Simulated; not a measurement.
# Bi4Pb2CdS9Se, r2SCAN: a self-consistent calculation at fixed positions

Program: an electronic-structure code (development build), plane waves with its own PAW datasets. The cell is a crystal's, with a point defect. It was generated, and needn't be a real material.

## Input

Lengths are in Å, energies in eV and positions fractional. Keys for the starting density, mixing and convergence are left out.

```yaml
crystal:
  lattice:
    - [-0.030251, 3.999307, 0.008009]
    - [6.665843, -2.049264, -0.086864]
    - [2.813813, -0.049394, -14.918854]
  atoms:
    - { symbol: Bi, position: [0.696162, 0.502681, 0.878971] }
    - { symbol: Bi, position: [0.238426, 0.499331, 0.139585] }
    - { symbol: Bi, position: [0.426715, 0.675736, 0.571661] }
    - { symbol: Bi, position: [0.709745, 0.336662, 0.419112] }
    - { symbol: Pb, position: [0.997539, 0.118669, 0.673234] }
    - { symbol: Pb, position: [0.926842, 0.94177, 0.32098] }
    - { symbol: Cd, position: [0.104393, 0.011121, 0.013283] }
    - { symbol: S, position: [0.637299, 0.291712, 0.032523] }
    - { symbol: S, position: [0.409446, 0.745892, 0.965341] }
    - { symbol: S, position: [0.10137, 0.209787, 0.847686] }
    - { symbol: S, position: [0.894669, 0.747274, 0.160112] }
    - { symbol: S, position: [0.018323, 0.012872, 0.479966] }
    - { symbol: S, position: [0.736564, 0.414194, 0.608933] }
    - { symbol: S, position: [0.269295, 0.59144, 0.387742] }
    - { symbol: S, position: [0.406007, 0.829873, 0.744702] }
    - { symbol: S, position: [0.54836, 0.172257, 0.279989] }
    - { symbol: Se, position: [0.210904, 0.109481, 0.157979] }
kpoints:
  mp_grid: { grid: [5, 3, 2], shift: [0.0, 0.5, 0.0] }
magnetization:
  spin_polarized: false
scf:
  occupations: { method: fermi_dirac }
  lower_state_search: "off"
hamiltonian:
  pseudopotentials: { kind: paw }
  xc: r2scan
total_charge: 2
basis:
  ecutwfc: 500
```

## Result

- Free energy: -95403.3380 eV per cell, -5611.9611 eV per atom (its zero depends on the PAW datasets)
- Energy extrapolated to zero smearing: -95403.2612 eV per cell
- Valence electrons: 176
- k-points at the start of the run: 16
- Spin: not polarised

Electrons near each atom are the smooth valence density's integral over a sphere (radii in Å: Bi 1.40, Pb 1.40, Cd 1.40, S 1.32, Se 1.40). The spheres may overlap, only waves up to 11 Å⁻¹ are summed, and the values aren't ionic charges.

| Atom | Electrons |
|---|---|
| Bi 1 | 12.57 |
| Bi 2 | 12.69 |
| Bi 3 | 12.60 |
| Bi 4 | 12.74 |
| Pb 5 | 11.87 |
| Pb 6 | 12.14 |
| Cd 7 | 18.77 |
| S 8 | 5.39 |
| S 9 | 5.16 |
| S 10 | 5.17 |
| S 11 | 5.36 |
| S 12 | 5.27 |
| S 13 | 5.36 |
| S 14 | 5.35 |
| S 15 | 5.09 |
| S 16 | 5.55 |
| Se 17 | 15.34 |

Long-wave Fourier components of the smooth valence density, as its integral over the cell times exp(-iG·r), in electrons:

| h k l | d, Å | Re | Im |
|---|---|---|---|
| 0 0 1 | 14.883 | 11.9 | -17.6 |
| 0 0 2 | 7.441 | 13.2 | -12.7 |
| 0 1 0 | 6.520 | 12.5 | -13.4 |
| 0 1 1 | 6.459 | 2.74 | -14.4 |
| 0 1 -1 | 5.580 | 15.4 | 6.40 |
| 0 1 2 | 5.468 | -5.38 | -4.71 |
| 0 0 3 | 4.961 | 5.16 | -3.92 |
| 0 1 -2 | 4.484 | -5.57 | 12.7 |
| 0 1 3 | 4.388 | 17.1 | -6.60 |
| 1 -1 0 | 3.838 | 30.2 | -6.77 |
| 1 0 0 | 3.808 | 15.7 | -13.1 |
| 1 -1 -1 | 3.773 | 28.3 | -11.9 |
| 1 0 1 | 3.738 | -1.72 | -28.6 |
| 0 0 4 | 3.721 | -21.2 | 7.35 |

This state isn't known to be the ground state.
